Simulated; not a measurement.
# BeF6Cr, a composed functional: a self-consistent calculation at fixed positions

Program: an electronic-structure code (development build), plane waves with its own PAW datasets. The cell is a known structure type with other elements put in, then strained and with its atoms displaced. It was generated, and needn't be a real material.

## Input

Lengths are in Å, energies in eV and positions fractional. Keys for the starting density, mixing and convergence are left out.

```yaml
crystal:
  lattice:
    - [3.331731, 1.927813, 2.167584]
    - [-3.32965, 1.924539, 2.167289]
    - [-0.001795, -3.844418, 2.160382]
  atoms:
    - { symbol: Be, position: [0.513697, 0.488741, 0.506968] }
    - { symbol: F, position: [0.276266, 0.899784, 0.248407] }
    - { symbol: F, position: [0.241435, 0.276162, 0.907046] }
    - { symbol: F, position: [0.87781, 0.252229, 0.273125] }
    - { symbol: F, position: [0.728652, 0.094922, 0.704747] }
    - { symbol: F, position: [0.0979, 0.763612, 0.740284] }
    - { symbol: F, position: [0.746281, 0.721622, 0.083757] }
    - { symbol: Cr, position: [0.997989, 0.001739, 0.966276] }
kpoints:
  mp_grid: { grid: [4, 4, 4], shift: [0.5, 0.5, 0.5] }
magnetization:
  spin_polarized: false
scf:
  occupations: { method: fermi_dirac, width: 0.0152 }
  lower_state_search: "off"
hamiltonian:
  pseudopotentials: { kind: paw }
  xc: { exchange: { rpw86: 0.56, slater: 0.44 }, correlation: lyp }
basis:
  ecutwfc: 420
```

## Result

- Free energy: -8257.6860 eV per cell, -1032.2107 eV per atom (its zero depends on the PAW datasets)
- Energy extrapolated to zero smearing: -8257.6791 eV per cell
- Valence electrons: 58
- k-points at the start of the run: 32
- Spin: not polarised

Electrons near each atom are the smooth valence density's integral over a sphere (radii in Å: Be 1.31, F 0.96, Cr 1.40). The spheres may overlap, only waves up to 11 Å⁻¹ are summed, and the values aren't ionic charges.

| Atom | Electrons |
|---|---|
| Be 1 | 0.75 |
| F 2 | 6.72 |
| F 3 | 6.85 |
| F 4 | 6.71 |
| F 5 | 6.77 |
| F 6 | 6.97 |
| F 7 | 6.73 |
| Cr 8 | 18.89 |

Long-wave Fourier components of the smooth valence density, as its integral over the cell times exp(-iG·r), in electrons:

| h k l | d, Å | Re | Im |
|---|---|---|---|
| 1 0 0 | 4.317 | 18.2 | 1.03 |
| 0 1 0 | 4.315 | 18.8 | -0.06 |
| 0 0 1 | 4.309 | 17.7 | 2.27 |
| 1 0 -1 | 3.333 | 7.15 | -4.71 |
| 1 -1 0 | 3.331 | 6.39 | -0.07 |
| 0 1 -1 | 3.330 | 5.73 | -0.94 |
| 1 1 0 | 2.833 | 10.3 | -0.34 |
| 0 1 1 | 2.829 | 7.04 | 3.67 |
| 1 0 1 | 2.828 | 10.2 | 1.17 |
| 1 1 -1 | 2.639 | 15.5 | -2.63 |
| 1 -1 -1 | 2.636 | 18.4 | -4.30 |
| 1 -1 1 | 2.634 | 17.8 | 2.50 |
| 1 1 1 | 2.165 | -16.1 | -0.16 |
| 2 0 0 | 2.159 | -8.03 | -0.01 |

This state isn't known to be the ground state.
